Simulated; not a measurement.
# Li2CaF8HfRe, a composed functional: a self-consistent calculation at fixed positions

Program: an electronic-structure code (development build), plane waves with its own PAW datasets. The cell is a crystal's, with a point defect. It was generated, and needn't be a real material.

## Input

Lengths are in Å, energies in eV and positions fractional. Keys for the starting density, mixing and convergence are left out.

```yaml
crystal:
  lattice:
    - [-0.015596, 5.380243, 0.063473]
    - [5.486741, -0.015596, -0.017334]
    - [2.753437, 2.61691, -5.575236]
  atoms:
    - { symbol: Li, position: [0.535111, 0.463755, 0.002968] }
    - { symbol: Ca, position: [0.005807, 0.021384, 0.98274] }
    - { symbol: F, position: [0.55994, 0.694053, 0.187764] }
    - { symbol: F, position: [0.330724, 0.711935, 0.803325] }
    - { symbol: F, position: [0.272721, 0.126512, 0.175973] }
    - { symbol: F, position: [0.881764, 0.418973, 0.799823] }
    - { symbol: F, position: [0.009384, 0.566302, 0.351612] }
    - { symbol: F, position: [0.387809, 0.364805, 0.635683] }
    - { symbol: F, position: [0.633471, 0.022926, 0.350398] }
    - { symbol: F, position: [0.941118, 0.982779, 0.649132] }
    - { symbol: Hf, position: [0.2091, 0.735431, 0.545278] }
    - { symbol: Li, position: [0.75347, 0.250087, 0.487997] }
    - { symbol: Re, position: [0.927256, 0.467024, 0.089706] }
kpoints:
  mp_grid: { grid: [4, 4, 3], shift: [0.5, 0.0, 0.0] }
magnetization:
  spin_polarized: false
scf:
  occupations: { method: fermi_dirac }
  lower_state_search: "off"
hamiltonian:
  pseudopotentials: { kind: paw }
  xc: { exchange: { pbe: 0.11, rpbe: 0.89 }, correlation: pbe }
basis:
  ecutwfc: 420
```

## Result

- Free energy: -35331.8963 eV per cell, -2717.8382 eV per atom (its zero depends on the PAW datasets)
- Energy extrapolated to zero smearing: -35331.8118 eV per cell
- Valence electrons: 113
- k-points at the start of the run: 24
- Spin: not polarised

Electrons near each atom are the smooth valence density's integral over a sphere (radii in Å: Li 1.40, Ca 1.40, F 0.96, Hf 1.40, Re 1.40). The spheres may overlap, only waves up to 11 Å⁻¹ are summed, and the values aren't ionic charges.

| Atom | Electrons |
|---|---|
| Li 1 | 3.36 |
| Ca 2 | 8.61 |
| F 3 | 6.68 |
| F 4 | 6.76 |
| F 5 | 6.69 |
| F 6 | 6.79 |
| F 7 | 6.72 |
| F 8 | 6.72 |
| F 9 | 6.70 |
| F 10 | 6.74 |
| Hf 11 | 23.86 |
| Li 12 | 3.69 |
| Re 13 | 13.70 |

Long-wave Fourier components of the smooth valence density, as its integral over the cell times exp(-iG·r), in electrons:

| h k l | d, Å | Re | Im |
|---|---|---|---|
| 0 0 1 | 5.597 | -9.26 | 0.29 |
| 0 1 1 | 4.939 | -9.37 | -19.5 |
| 0 1 0 | 4.915 | -10.4 | 17.3 |
| 1 0 0 | 4.893 | 19.5 | -15.8 |
| 1 0 1 | 4.805 | 16.4 | 22.7 |
| 1 -1 0 | 3.852 | -23.7 | -1.09 |
| 1 1 1 | 3.830 | -24.7 | 0.33 |
| 1 -1 -1 | 3.205 | 20.0 | -1.41 |
| 1 1 0 | 3.179 | 15.2 | -0.65 |
| 1 1 2 | 3.143 | 18.4 | 1.54 |
| 1 -1 1 | 3.142 | 15.9 | 0.79 |
| 1 0 -1 | 3.100 | -6.21 | 10.5 |
| 0 1 2 | 3.094 | 3.40 | 10.6 |
| 0 1 -1 | 3.076 | -0.16 | -13.1 |

This state isn't known to be the ground state.
